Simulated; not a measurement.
# Li2O8P2Ni2, a composed functional: a self-consistent calculation at fixed positions

Program: an electronic-structure code (development build), plane waves with its own PAW datasets. The cell is strained, with displaced atoms. It was generated, and needn't be a real material.

## Input

Lengths are in Å, energies in eV and positions fractional. Keys for the starting density, mixing and convergence are left out.

```yaml
crystal:
  lattice:
    - [2.822186, 4.20581, -0.013594]
    - [2.798455, -4.190165, -0.025452]
    - [0.044629, -0.008935, -6.25364]
  atoms:
    - { symbol: Li, position: [0.667714, 0.321848, 0.750744] }
    - { symbol: Li, position: [0.331677, 0.673229, 0.260254] }
    - { symbol: O, position: [0.23624, 0.752907, 0.9614] }
    - { symbol: O, position: [0.750588, 0.235436, 0.45386] }
    - { symbol: O, position: [0.760325, 0.234373, 0.042151] }
    - { symbol: O, position: [0.230725, 0.746813, 0.544666] }
    - { symbol: P, position: [0.333362, 0.647777, 0.747141] }
    - { symbol: P, position: [0.643163, 0.341163, 0.24229] }
    - { symbol: O, position: [0.679734, 0.749916, 0.750873] }
    - { symbol: O, position: [0.300795, 0.234664, 0.250729] }
    - { symbol: O, position: [0.748094, 0.695016, 0.25414] }
    - { symbol: O, position: [0.233189, 0.321716, 0.751622] }
    - { symbol: Ni, position: [0.014439, 0.005319, 0.000944] }
    - { symbol: Ni, position: [0.994282, 0.017037, 0.489337] }
kpoints:
  mp_grid: { grid: [4, 4, 3], shift: [0.5, 0.5, 0.0] }
magnetization:
  spin_polarized: false
scf:
  occupations: { method: fermi_dirac }
  lower_state_search: "off"
hamiltonian:
  pseudopotentials: { kind: paw }
  xc: { exchange: r2scan, correlation: pbesol }
basis:
  ecutwfc: 500
```

## Result

- Free energy: -18198.7133 eV per cell, -1299.9081 eV per atom (its zero depends on the PAW datasets)
- Energy extrapolated to zero smearing: -18198.5446 eV per cell
- Valence electrons: 100
- k-points at the start of the run: 24
- Spin: not polarised

Electrons near each atom are the smooth valence density's integral over a sphere (radii in Å: Li 1.40, O 0.95, P 1.39, Ni 1.38). The spheres may overlap, only waves up to 11 Å⁻¹ are summed, and the values aren't ionic charges.

| Atom | Electrons |
|---|---|
| Li 1 | 3.13 |
| Li 2 | 3.26 |
| O 3 | 5.89 |
| O 4 | 5.89 |
| O 5 | 5.90 |
| O 6 | 5.95 |
| P 7 | 9.24 |
| P 8 | 8.41 |
| O 9 | 5.82 |
| O 10 | 5.86 |
| O 11 | 5.80 |
| O 12 | 5.94 |
| Ni 13 | 17.27 |
| Ni 14 | 17.27 |

Long-wave Fourier components of the smooth valence density, as its integral over the cell times exp(-iG·r), in electrons:

| h k l | d, Å | Re | Im |
|---|---|---|---|
| 0 0 1 | 6.253 | 0.00 | -1.33 |
| 1 0 0 | 4.683 | 23.7 | -1.24 |
| 0 1 0 | 4.658 | 23.1 | -1.95 |
| 1 -1 0 | 4.198 | 24.0 | 2.75 |
| 1 0 1 | 3.767 | 6.33 | -2.42 |
| 0 1 1 | 3.760 | -5.84 | -1.67 |
| 1 0 -1 | 3.730 | -6.01 | -1.18 |
| 0 1 -1 | 3.712 | 6.53 | 3.13 |
| 1 -1 -1 | 3.490 | 7.95 | -1.13 |
| 1 -1 1 | 3.481 | -7.74 | -4.28 |
| 0 0 2 | 3.127 | 17.9 | 2.02 |
| 1 1 0 | 2.810 | 32.9 | -1.75 |
| 1 0 2 | 2.612 | 31.1 | 0.72 |
| 0 1 2 | 2.612 | 31.4 | -0.20 |

This state isn't known to be the ground state.
